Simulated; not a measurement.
# BaTiO3, B3LYP: a self-consistent calculation at fixed positions

Program: an electronic-structure code (development build), plane waves with its own PAW datasets. The cell is strained, with displaced atoms. It was generated, and needn't be a real material.

## Input

Lengths are in Å, energies in eV and positions fractional. Keys for the starting density, mixing and convergence are left out.

```yaml
crystal:
  lattice:
    - [4.079017, -0.023957, 0.009936]
    - [-0.013638, 4.063245, 0.017057]
    - [0.020194, 0.02723, 4.018558]
  atoms:
    - { symbol: Ba, position: [0.010357, 0.024878, 0.00764], spin: 0.0 }
    - { symbol: Ti, position: [0.488249, 0.454874, 0.486274], spin: 1.0 }
    - { symbol: O, position: [0.510727, 0.479123, 0.990001], spin: 0.0 }
    - { symbol: O, position: [0.030923, 0.513857, 0.529806], spin: 0.0 }
    - { symbol: O, position: [0.528984, 0.01006, 0.553165], spin: 0.0 }
kpoints:
  mp_grid: { grid: [3, 3, 3], shift: [0, 0, 0] }
magnetization:
  spin_polarized: true
scf:
  occupations: { method: fermi_dirac }
hamiltonian:
  pseudopotentials: { kind: paw }
  xc: b3lyp
basis:
  ecutwfc: 420
```

## Result

The hybrid ran on the mesh above. Its free energy and density were then corrected to a 5×5×5 mesh, by adding the change that a BLYP run showed between the two meshes.

- Free energy: -10187.0299 eV per cell, -2037.4060 eV per atom (its zero depends on the PAW datasets)
- Valence electrons: 40
- k-points at the start of the run: 14
- Spin: collinear, with every site's spin moment under 0.01 μB

Electrons near each atom are the smooth valence density's integral over a sphere (radii in Å: Ba 1.40, Ti 1.40, O 0.95). The spheres may overlap, only waves up to 11 Å⁻¹ are summed, and the values aren't ionic charges.

| Atom | Electrons |
|---|---|
| Ba 1 | 7.42 |
| Ti 2 | 11.69 |
| O 3 | 5.75 |
| O 4 | 5.74 |
| O 5 | 5.75 |

Long-wave Fourier components of the smooth valence density, as its integral over the cell times exp(-iG·r), in electrons:

| h k l | d, Å | Re | Im |
|---|---|---|---|
| 1 0 0 | 4.079 | -8.52 | -0.72 |
| 0 1 0 | 4.063 | -8.22 | -3.84 |
| 0 0 1 | 4.018 | -8.10 | 2.03 |
| 1 -1 0 | 2.892 | 5.45 | -1.03 |
| 1 0 1 | 2.873 | 5.22 | 0.26 |
| 0 1 1 | 2.873 | 5.32 | 1.54 |
| 1 1 0 | 2.865 | 5.38 | 4.37 |
| 1 0 -1 | 2.852 | 5.50 | 1.16 |
| 0 1 -1 | 2.841 | 5.48 | 0.00 |
| 1 -1 -1 | 2.350 | 7.39 | 2.08 |
| 1 1 1 | 2.347 | 6.80 | -6.29 |
| 1 -1 1 | 2.345 | 6.83 | -2.44 |
| 1 1 -1 | 2.319 | 7.34 | -1.89 |
| 2 0 0 | 2.039 | 14.8 | -2.18 |

This state isn't known to be the ground state. A hybrid can settle in a wrong state on a partly filled d or f shell, so these values are doubtful.
